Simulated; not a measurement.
# O8P2In2, PBEsol: a self-consistent calculation at fixed positions

Program: an electronic-structure code (development build), plane waves with its own PAW datasets. The cell matches entry 2310636 of the Crystallography Open Database, at 1.038 times its volume per atom.

## Input

Lengths are in Å, energies in eV and positions fractional. Keys for the starting density, mixing and convergence are left out.

```yaml
crystal:
  lattice:
    - [2.687117, 3.974484, 0.0]
    - [2.687117, -3.974484, 0.0]
    - [0.0, 0.0, -6.851441]
  atoms:
    - { symbol: O, position: [0.715, 0.765, 0.75] }
    - { symbol: O, position: [0.285, 0.235, 0.25] }
    - { symbol: O, position: [0.765, 0.715, 0.25] }
    - { symbol: O, position: [0.235, 0.285, 0.75] }
    - { symbol: P, position: [0.36, 0.64, 0.75] }
    - { symbol: P, position: [0.64, 0.36, 0.25] }
    - { symbol: In, position: [0.0, 0.0, 0.0] }
    - { symbol: In, position: [0.0, 0.0, 0.5] }
    - { symbol: O, position: [0.246, 0.754, 0.938] }
    - { symbol: O, position: [0.754, 0.246, 0.438] }
    - { symbol: O, position: [0.754, 0.246, 0.062] }
    - { symbol: O, position: [0.246, 0.754, 0.562] }
kpoints:
  mp_grid: { grid: [4, 4, 3], shift: [0.0, 0.0, 0.5] }
magnetization:
  spin_polarized: false
scf:
  occupations: { method: fermi_dirac }
  lower_state_search: "off"
hamiltonian:
  pseudopotentials: { kind: paw }
  xc: pbesol
basis:
  ecutwfc: 420
```

## Result

- Free energy: -17021.6603 eV per cell, -1418.4717 eV per atom (its zero depends on the PAW datasets)
- Energy extrapolated to zero smearing: -17021.6603 eV per cell
- Valence electrons: 84
- k-points at the start of the run: 14
- Spin: not polarised

Electrons near each atom are the smooth valence density's integral over a sphere (radii in Å: O 0.95, P 1.39, In 1.40). The spheres may overlap, only waves up to 11 Å⁻¹ are summed, and the values aren't ionic charges.

| Atom | Electrons |
|---|---|
| O 1 | 5.85 |
| O 2 | 5.85 |
| O 3 | 5.85 |
| O 4 | 5.85 |
| P 5 | 8.96 |
| P 6 | 8.96 |
| In 7 | 11.72 |
| In 8 | 11.72 |
| O 9 | 5.87 |
| O 10 | 5.87 |
| O 11 | 5.87 |
| O 12 | 5.87 |

Long-wave Fourier components of the smooth valence density, as its integral over the cell times exp(-iG·r), in electrons:

| h k l | d, Å | Re | Im |
|---|---|---|---|
| 0 1 0 | 4.452 | 14.9 | 0.00 |
| 1 0 0 | 4.452 | 14.9 | 0.00 |
| 1 -1 0 | 3.974 | 15.8 | 0.00 |
| 0 1 1 | 3.733 | -11.2 | 0.00 |
| 0 1 -1 | 3.733 | 11.2 | 0.00 |
| 1 0 1 | 3.733 | 11.2 | 0.00 |
| 1 0 -1 | 3.733 | -11.2 | 0.00 |
| 1 -1 1 | 3.438 | -9.27 | 0.00 |
| 1 -1 -1 | 3.438 | 9.27 | 0.00 |
| 0 0 2 | 3.426 | 7.09 | 0.00 |
| 0 1 2 | 2.715 | 16.6 | 0.00 |
| 0 1 -2 | 2.715 | 16.6 | 0.00 |
| 1 0 2 | 2.715 | 16.6 | 0.00 |
| 1 0 -2 | 2.715 | 16.6 | 0.00 |

This state isn't known to be the ground state.
